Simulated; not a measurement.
# O4Tl2Mo2, PBE: a self-consistent calculation at fixed positions

Program: an electronic-structure code (development build), plane waves with its own PAW datasets. The cell is a known structure type with other elements put in, at an estimated volume. It was generated, and needn't be a real material.

## Input

Lengths are in Å, energies in eV and positions fractional. Keys for the starting density, mixing and convergence are left out.

```yaml
crystal:
  lattice:
    - [2.72841989, 4.72575745, 0.0]
    - [-2.72841989, 4.72575745, 0.0]
    - [-2.72841989, 1.57524949, 4.68887338]
  atoms:
    - { symbol: O, position: [0.5, 0.5, 0.0] }
    - { symbol: O, position: [0.0, 0.5, 0.0] }
    - { symbol: O, position: [0.5, 0.0, 0.0] }
    - { symbol: O, position: [0.5, 0.0, 0.5] }
    - { symbol: Tl, position: [0.123, 0.754, 0.369] }
    - { symbol: Tl, position: [0.877, 0.246, 0.631] }
    - { symbol: Mo, position: [0.381, 0.238, 0.143], spin: 2, spin_axis: [0.52226, -0.85078, -0.05846] }
    - { symbol: Mo, position: [0.619, 0.762, 0.857], spin: 2, spin_axis: [0.22499, -0.1122, 0.96788] }
kpoints:
  mp_grid: { grid: [4, 5, 4], shift: [0.0, 0.5, 0.5] }
magnetization:
  noncollinear: true
  spin_orbit: false
scf:
  occupations: { method: fermi_dirac }
hamiltonian:
  pseudopotentials: { kind: paw }
  xc: pbe
basis:
  ecutwfc: 420
```

## Result

- Free energy: -35062.3921 eV per cell, -4382.7990 eV per atom (its zero depends on the PAW datasets)
- Energy extrapolated to zero smearing: -35062.3131 eV per cell
- Valence electrons: 78
- k-points at the start of the run: 40
- Spin: spinor wavefunctions, with every site's spin moment under 0.01 μB

Electrons near each atom are the smooth valence density's integral over a sphere (radii in Å: O 0.95, Tl 1.40, Mo 1.40). The spheres may overlap, only waves up to 11 Å⁻¹ are summed, and the values aren't ionic charges.

| Atom | Electrons |
|---|---|
| O 1 | 6.08 |
| O 2 | 6.08 |
| O 3 | 6.08 |
| O 4 | 6.18 |
| Tl 5 | 11.29 |
| Tl 6 | 11.29 |
| Mo 7 | 15.51 |
| Mo 8 | 15.51 |

Long-wave Fourier components of the smooth valence density, as its integral over the cell times exp(-iG·r), in electrons:

| h k l | d, Å | Re | Im |
|---|---|---|---|
| 0 0 1 | 4.689 | 10.5 | 0.00 |
| 0 1 1 | 4.480 | -11.9 | 0.00 |
| 1 0 0 | 4.480 | -11.9 | 0.00 |
| 1 1 0 | 4.480 | -11.9 | 0.00 |
| 1 0 -1 | 3.922 | 1.88 | 0.00 |
| 0 1 0 | 3.922 | 1.87 | 0.00 |
| 1 1 1 | 3.922 | 1.88 | 0.00 |
| 0 1 2 | 2.821 | -27.1 | 0.00 |
| 1 0 1 | 2.821 | -27.1 | 0.00 |
| 1 1 -1 | 2.821 | -27.1 | 0.00 |
| 1 2 1 | 2.728 | 26.2 | 0.00 |
| 1 -1 -1 | 2.728 | 26.2 | 0.00 |
| 2 1 0 | 2.728 | 26.2 | 0.00 |
| 0 1 -1 | 2.417 | -5.49 | 0.00 |

This state isn't known to be the ground state.
